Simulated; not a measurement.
# NTi2S4, r2SCAN +U with spin-orbit coupling: a self-consistent calculation at fixed positions

Program: an electronic-structure code (development build), plane waves with its own PAW datasets. The cell is a known structure type with other elements put in, then strained and with its atoms displaced. It was generated, and needn't be a real material.

## Input

Lengths are in Å, energies in eV and positions fractional. Keys for the starting density, mixing and convergence are left out.

```yaml
crystal:
  lattice:
    - [0.05147, 3.227928, 0.085772]
    - [5.799479, 0.089148, 0.060271]
    - [-2.924327, 1.420463, -5.800421]
  atoms:
    - { symbol: "N", position: [0.912934, 0.009823, 0.021825] }
    - { symbol: Ti, position: [0.240227, 0.754615, 0.519728], spin: 1, spin_axis: [-0.43979, 0.21362, -0.87232] }
    - { symbol: Ti, position: [0.681828, 0.233644, 0.509801], spin: -1, spin_axis: [-0.43979, 0.21362, -0.87232] }
    - { symbol: S, position: [0.365814, 0.963632, 0.248281] }
    - { symbol: S, position: [0.595663, 0.065711, 0.785663] }
    - { symbol: S, position: [0.8693, 0.398995, 0.213195] }
    - { symbol: S, position: [0.074113, 0.545274, 0.758489] }
kpoints:
  mp_grid: { grid: [6, 4, 3], shift: [0.5, 0.5, 0.5] }
magnetization:
  noncollinear: true
  spin_orbit: true
scf:
  occupations: { method: fermi_dirac }
hamiltonian:
  pseudopotentials: { kind: paw_fr }
  xc: r2scan
  hubbard:
    projectors: all-electron-ortho-atomic
    sites: [{ species: Ti, l: d, u_eff: 4.02 }]
basis:
  ecutwfc: 500
```

## Result

- Free energy: -9008.9327 eV per cell, -1286.9904 eV per atom (its zero depends on the PAW datasets)
- Energy extrapolated to zero smearing: -9008.9094 eV per cell
- Valence electrons: 53
- k-points at the start of the run: 72
- Spin: spinor wavefunctions
- Total spin moment of the cell: about (-0.4, 0.2, -0.8) μB

Electrons near each atom are the smooth valence density's integral over a sphere (radii in Å: N 1.02, Ti 1.40, S 1.32). The spheres may overlap, only waves up to 11 Å⁻¹ are summed, and the values aren't ionic charges. The spin moments are the program's own, under a smooth weight round each atom that overlaps its neighbours', so an atom can show some of a neighbour's spin and they needn't add up to the total.

| Atom | Electrons | Spin moment (x, y, z), μB |
|---|---|---|
| N 1 | 4.44 | -0.20, 0.10, -0.40 |
| Ti 2 | 10.88 | -0.38, 0.18, -0.75 |
| Ti 3 | 11.25 | 0.28, -0.14, 0.56 |
| S 4 | 5.55 | -0.05, 0.02, -0.10 |
| S 5 | 5.48 | 0.00, 0.00, -0.01 |
| S 6 | 5.39 | 0.00, 0.00, 0.00 |
| S 7 | 5.51 | -0.01, 0.00, -0.01 |

Eigenvalues of the Hubbard occupation matrices (spin and orbital together):

- Ti 2 3d: 0.06 0.09 0.10 0.11 0.13 0.23 0.27 0.31 0.38 0.92
- Ti 3 3d: 0.09 0.12 0.12 0.12 0.14 0.26 0.27 0.34 0.38 0.88

Long-wave Fourier components of the smooth valence density, as its integral over the cell times exp(-iG·r), in electrons:

| h k l | d, Å | Re | Im |
|---|---|---|---|
| 0 0 1 | 5.806 | -13.3 | 1.34 |
| 0 1 -1 | 5.224 | 4.54 | 0.59 |
| 0 1 0 | 5.150 | 5.97 | -2.44 |
| 0 1 -2 | 3.246 | 3.24 | -0.12 |
| 0 1 1 | 3.193 | 0.91 | -1.74 |
| 1 0 0 | 3.148 | 0.39 | 1.17 |
| 1 0 1 | 3.066 | 5.74 | 2.77 |
| 0 0 2 | 2.903 | 7.36 | -3.33 |
| 0 2 -1 | 2.898 | 11.0 | 1.68 |
| 1 1 0 | 2.855 | 11.1 | 4.36 |
| 1 -1 1 | 2.781 | 12.3 | 2.41 |
| 1 1 -1 | 2.619 | -3.04 | -1.70 |
| 0 2 -2 | 2.612 | -16.3 | -3.49 |
| 0 2 0 | 2.575 | -4.33 | -0.90 |

This state isn't known to be the ground state.
